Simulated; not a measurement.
# Hf2Cu4Te6, r2SCAN: a self-consistent calculation at fixed positions

Program: an electronic-structure code (development build), plane waves with its own PAW datasets. The cell is a known structure type with other elements put in, then strained and with its atoms displaced. It was generated, and needn't be a real material.

## Input

Lengths are in Å, energies in eV and positions fractional. Keys for the starting density, mixing and convergence are left out.

```yaml
crystal:
  lattice:
    - [0.00102, 4.098333, -0.000642]
    - [10.210579, -2.046626, -0.001624]
    - [0.747525, 0.001325, -7.271614]
  atoms:
    - { symbol: Hf, position: [0.304552, 0.67795, 0.05274] }
    - { symbol: Hf, position: [0.665071, 0.301644, 0.92385] }
    - { symbol: Cu, position: [0.236883, 0.572668, 0.412072] }
    - { symbol: Cu, position: [0.691386, 0.442208, 0.578755] }
    - { symbol: Te, position: [0.284213, 0.51194, 0.778287] }
    - { symbol: Te, position: [0.718796, 0.505401, 0.20793] }
    - { symbol: Cu, position: [0.078793, 0.089011, 0.871456] }
    - { symbol: Cu, position: [0.00138, 0.926028, 0.11686] }
    - { symbol: Te, position: [0.427874, 0.851637, 0.362472] }
    - { symbol: Te, position: [0.631851, 0.176112, 0.616348] }
    - { symbol: Te, position: [0.130708, 0.193579, 0.19176] }
    - { symbol: Te, position: [0.959491, 0.833646, 0.8152] }
kpoints:
  mp_grid: { grid: [5, 2, 3], shift: [0.5, 0.0, 0.5] }
magnetization:
  spin_polarized: false
scf:
  occupations: { method: gaussian, width: 0.1326 }
  lower_state_search: "off"
hamiltonian:
  pseudopotentials: { kind: paw }
  xc: r2scan
basis:
  ecutwfc: 500
```

## Result

- Free energy: -99964.8979 eV per cell, -8330.4082 eV per atom (its zero depends on the PAW datasets)
- Energy extrapolated to zero smearing: -99964.8973 eV per cell
- Valence electrons: 224
- k-points at the start of the run: 16
- Spin: not polarised

Electrons near each atom are the smooth valence density's integral over a sphere (radii in Å: Hf 1.40, Cu 1.40, Te 1.40). The spheres may overlap, only waves up to 11 Å⁻¹ are summed, and the values aren't ionic charges.

| Atom | Electrons |
|---|---|
| Hf 1 | 23.90 |
| Hf 2 | 23.83 |
| Cu 3 | 18.53 |
| Cu 4 | 18.60 |
| Te 5 | 14.31 |
| Te 6 | 14.31 |
| Cu 7 | 18.50 |
| Cu 8 | 18.55 |
| Te 9 | 14.08 |
| Te 10 | 14.14 |
| Te 11 | 14.14 |
| Te 12 | 14.21 |

Long-wave Fourier components of the smooth valence density, as the integral over the cell of the density times exp(-iG·r), in electrons:

| h k l | d, Å | Re | Im |
|---|---|---|---|
| 0 1 0 | 10.157 | -21.9 | -1.93 |
| 0 0 1 | 7.271 | 35.5 | 1.95 |
| 0 1 1 | 6.222 | 51.7 | 1.01 |
| 0 1 -1 | 5.645 | -6.25 | 0.72 |
| 0 2 0 | 5.079 | 7.58 | -5.76 |
| 0 2 1 | 4.380 | -31.3 | -6.15 |
| 1 0 0 | 4.018 | 4.99 | -12.6 |
| 1 -1 0 | 4.017 | -3.40 | -11.0 |
| 0 2 -1 | 3.977 | -21.9 | 0.54 |
| 0 0 2 | 3.636 | 7.17 | 3.74 |
| 1 0 1 | 3.548 | 6.19 | -12.3 |
| 1 -1 -1 | 3.546 | 9.24 | -7.55 |
| 0 1 2 | 3.540 | -13.0 | 5.84 |
| 1 1 0 | 3.507 | 79.7 | 2.23 |

This state isn't known to be the ground state.
